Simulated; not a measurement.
# Au2YSi2, PBE: a self-consistent calculation at fixed positions

Program: an electronic-structure code (development build), plane waves with its own PAW datasets. The cell is a known structure type with other elements put in, then strained and with its atoms displaced. It was generated, and needn't be a real material.

## Input

Lengths are in Å, energies in eV and positions fractional. Keys for the starting density, mixing and convergence are left out.

```yaml
crystal:
  lattice:
    - [-0.004928, 4.280139, 0.003577]
    - [4.278003, -0.004928, 0.003573]
    - [2.132333, 2.133397, -5.037667]
  atoms:
    - { symbol: Au, position: [0.789413, 0.282219, 0.472588] }
    - { symbol: Au, position: [0.275763, 0.761334, 0.490631] }
    - { symbol: "Y", position: [0.015112, 0.021869, 0.001272] }
    - { symbol: Si, position: [0.402729, 0.411043, 0.261708] }
    - { symbol: Si, position: [0.63667, 0.621322, 0.73959] }
kpoints:
  mp_grid: { grid: [5, 5, 4], shift: [0.5, 0.5, 0.0] }
magnetization:
  spin_polarized: false
scf:
  occupations: { method: fermi_dirac }
  lower_state_search: "off"
hamiltonian:
  pseudopotentials: { kind: paw }
  xc: pbe
basis:
  ecutwfc: 420
```

## Result

- Free energy: -31420.9600 eV per cell, -6284.1920 eV per atom (its zero depends on the PAW datasets)
- Energy extrapolated to zero smearing: -31420.9260 eV per cell
- Valence electrons: 57
- k-points at the start of the run: 51
- Spin: not polarised

Electrons near each atom are the smooth valence density's integral over a sphere (radii in Å: Au 1.40, Y 1.40, Si 1.40). The spheres may overlap, only waves up to 11 Å⁻¹ are summed, and the values aren't ionic charges.

| Atom | Electrons |
|---|---|
| Au 1 | 18.20 |
| Au 2 | 18.20 |
| Y 3 | 8.79 |
| Si 4 | 3.84 |
| Si 5 | 3.57 |

Long-wave Fourier components of the smooth valence density, as its integral over the cell times exp(-iG·r), in electrons:

| h k l | d, Å | Re | Im |
|---|---|---|---|
| 0 0 1 | 5.041 | -23.6 | -3.72 |
| 1 0 0 | 3.942 | 5.12 | -0.53 |
| 0 1 0 | 3.941 | 1.86 | -0.37 |
| 1 0 1 | 3.938 | 4.80 | -0.44 |
| 0 1 1 | 3.936 | 4.85 | -0.78 |
| 1 -1 0 | 3.029 | -16.2 | 1.80 |
| 1 1 1 | 3.022 | -15.8 | 3.55 |
| 1 0 -1 | 2.646 | 3.42 | 0.16 |
| 0 1 -1 | 2.645 | 7.73 | -1.29 |
| 1 0 2 | 2.641 | 4.02 | -0.69 |
| 0 1 2 | 2.641 | 6.50 | -0.72 |
| 1 -1 -1 | 2.596 | 24.0 | -3.48 |
| 1 -1 1 | 2.596 | 24.4 | 1.10 |
| 1 1 0 | 2.595 | 23.3 | -7.76 |

This state isn't known to be the ground state.
